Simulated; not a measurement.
# Ba4Cd4As6, PBE: a self-consistent calculation at fixed positions

Program: an electronic-structure code (development build), plane waves with its own PAW datasets. The cell matches entry 7024287 of the Crystallography Open Database, at 1.011 times its volume per atom.

## Input

Lengths are in Å, energies in eV and positions fractional. Keys for the starting density, mixing and convergence are left out.

```yaml
crystal:
  lattice:
    - [0.0, 4.563449, 0.0]
    - [8.62456, -2.281725, 0.0]
    - [-1.003333, 2.281725, -10.247418]
  atoms:
    - { symbol: Ba, position: [0.26893, 0.86953, 0.33167] }
    - { symbol: Ba, position: [0.73107, 0.13047, 0.66833] }
    - { symbol: Ba, position: [0.39225, 0.73694, 0.95244] }
    - { symbol: Ba, position: [0.60775, 0.26306, 0.04756] }
    - { symbol: Cd, position: [0.04089, 0.76657, 0.68479] }
    - { symbol: Cd, position: [0.95911, 0.23343, 0.31521] }
    - { symbol: Cd, position: [0.41066, 0.47289, 0.65157] }
    - { symbol: Cd, position: [0.58934, 0.52711, 0.34843] }
    - { symbol: As, position: [0.0722, 0.02698, 0.88258] }
    - { symbol: As, position: [0.9278, 0.97302, 0.11742] }
    - { symbol: As, position: [0.15243, 0.50454, 0.19968] }
    - { symbol: As, position: [0.84757, 0.49546, 0.80032] }
    - { symbol: As, position: [0.38406, 0.22939, 0.46127] }
    - { symbol: As, position: [0.61594, 0.77061, 0.53873] }
kpoints:
  mp_grid: { grid: [4, 2, 2], shift: [0.0, 0.0, 0.0] }
magnetization:
  spin_polarized: false
scf:
  occupations: { method: fermi_dirac }
  lower_state_search: "off"
hamiltonian:
  pseudopotentials: { kind: paw }
  xc: pbe
basis:
  ecutwfc: 420
```

## Result

- Free energy: -85963.8185 eV per cell, -6140.2727 eV per atom (its zero depends on the PAW datasets)
- Energy extrapolated to zero smearing: -85963.8015 eV per cell
- Valence electrons: 210
- k-points at the start of the run: 12
- Spin: not polarised

Electrons near each atom are the smooth valence density's integral over a sphere (radii in Å: Ba 1.40, Cd 1.40, As 1.40). The spheres may overlap, only waves up to 11 Å⁻¹ are summed, and the values aren't ionic charges.

| Atom | Electrons |
|---|---|
| Ba 1 | 7.39 |
| Ba 2 | 7.39 |
| Ba 3 | 7.37 |
| Ba 4 | 7.37 |
| Cd 5 | 18.76 |
| Cd 6 | 18.76 |
| Cd 7 | 18.73 |
| Cd 8 | 18.73 |
| As 9 | 14.04 |
| As 10 | 14.04 |
| As 11 | 14.07 |
| As 12 | 14.07 |
| As 13 | 14.09 |
| As 14 | 14.09 |

Long-wave Fourier components of the smooth valence density, as its integral over the cell times exp(-iG·r), in electrons:

| h k l | d, Å | Re | Im |
|---|---|---|---|
| 0 0 1 | 10.247 | -26.9 | 0.00 |
| 0 1 0 | 8.584 | -19.8 | 0.00 |
| 0 1 -1 | 6.920 | 46.7 | 0.00 |
| 0 1 1 | 6.285 | -4.54 | 0.00 |
| 0 0 2 | 5.124 | -26.2 | 0.00 |
| 0 1 -2 | 4.601 | 7.96 | 0.00 |
| 1 0 0 | 4.334 | 11.6 | 0.00 |
| 1 -1 1 | 4.334 | 11.6 | 0.00 |
| 0 2 0 | 4.292 | 10.9 | 0.00 |
| 1 0 1 | 4.290 | 32.1 | 0.00 |
| 1 -1 0 | 4.290 | 32.1 | 0.00 |
| 0 1 2 | 4.222 | 49.0 | 0.00 |
| 0 2 -1 | 4.104 | 34.3 | 0.00 |
| 0 2 1 | 3.828 | 28.6 | 0.00 |

This state isn't known to be the ground state.
